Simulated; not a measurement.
# Cl4Os, PBEsol: a self-consistent calculation at fixed positions

Program: an electronic-structure code (development build), plane waves with its own PAW datasets. The cell is strained, with displaced atoms. It was generated, and needn't be a real material.

## Input

Lengths are in Å, energies in eV and positions fractional. Keys for the starting density, mixing and convergence are left out.

```yaml
crystal:
  lattice:
    - [3.961634, 4.126294, 0.047961]
    - [3.967374, -4.131761, 0.015981]
    - [-0.028709, -0.013674, -3.463131]
  atoms:
    - { symbol: Cl, position: [0.206615, 0.821558, 0.503247] }
    - { symbol: Cl, position: [0.815683, 0.184674, 0.496703] }
    - { symbol: Os, position: [0.010061, 0.978582, 0.028732] }
    - { symbol: Cl, position: [0.279212, 0.293311, 0.992846] }
    - { symbol: Cl, position: [0.738548, 0.700531, 0.992063] }
kpoints:
  mp_grid: { grid: [3, 3, 5], shift: [0.5, 0.0, 0.5] }
magnetization:
  spin_polarized: false
scf:
  occupations: { method: gaussian, width: 0.0212 }
  lower_state_search: "off"
hamiltonian:
  pseudopotentials: { kind: paw }
  xc: pbesol
basis:
  ecutwfc: 420
```

## Result

- Free energy: -15495.7506 eV per cell, -3099.1501 eV per atom (its zero depends on the PAW datasets)
- Energy extrapolated to zero smearing: -15495.7494 eV per cell
- Valence electrons: 44
- k-points at the start of the run: 23
- Spin: not polarised

Electrons near each atom are the smooth valence density's integral over a sphere (radii in Å: Cl 1.28, Os 1.40). The spheres may overlap, only waves up to 11 Å⁻¹ are summed, and the values aren't ionic charges.

| Atom | Electrons |
|---|---|
| Cl 1 | 6.39 |
| Cl 2 | 6.26 |
| Os 3 | 15.17 |
| Cl 4 | 6.18 |
| Cl 5 | 6.27 |

Long-wave Fourier components of the smooth valence density, as its integral over the cell times exp(-iG·r), in electrons:

| h k l | d, Å | Re | Im |
|---|---|---|---|
| 0 1 0 | 5.723 | 14.7 | 1.56 |
| 1 0 0 | 5.715 | 15.7 | -1.05 |
| 1 -1 0 | 4.129 | 13.9 | -2.62 |
| 1 1 0 | 3.964 | 11.7 | 0.35 |
| 0 0 1 | 3.463 | 10.0 | -1.48 |
| 1 0 -1 | 2.984 | 5.63 | 1.28 |
| 0 1 -1 | 2.971 | 3.84 | 2.90 |
| 0 1 1 | 2.954 | 3.99 | -0.46 |
| 1 0 1 | 2.939 | 5.59 | -2.00 |
| 0 2 0 | 2.862 | -1.25 | 2.26 |
| 2 0 0 | 2.857 | -2.52 | 0.27 |
| 1 -1 -1 | 2.663 | 17.4 | -1.06 |
| 1 -1 1 | 2.643 | 16.9 | -3.29 |
| 1 1 -1 | 2.629 | -3.15 | 2.91 |

This state isn't known to be the ground state.
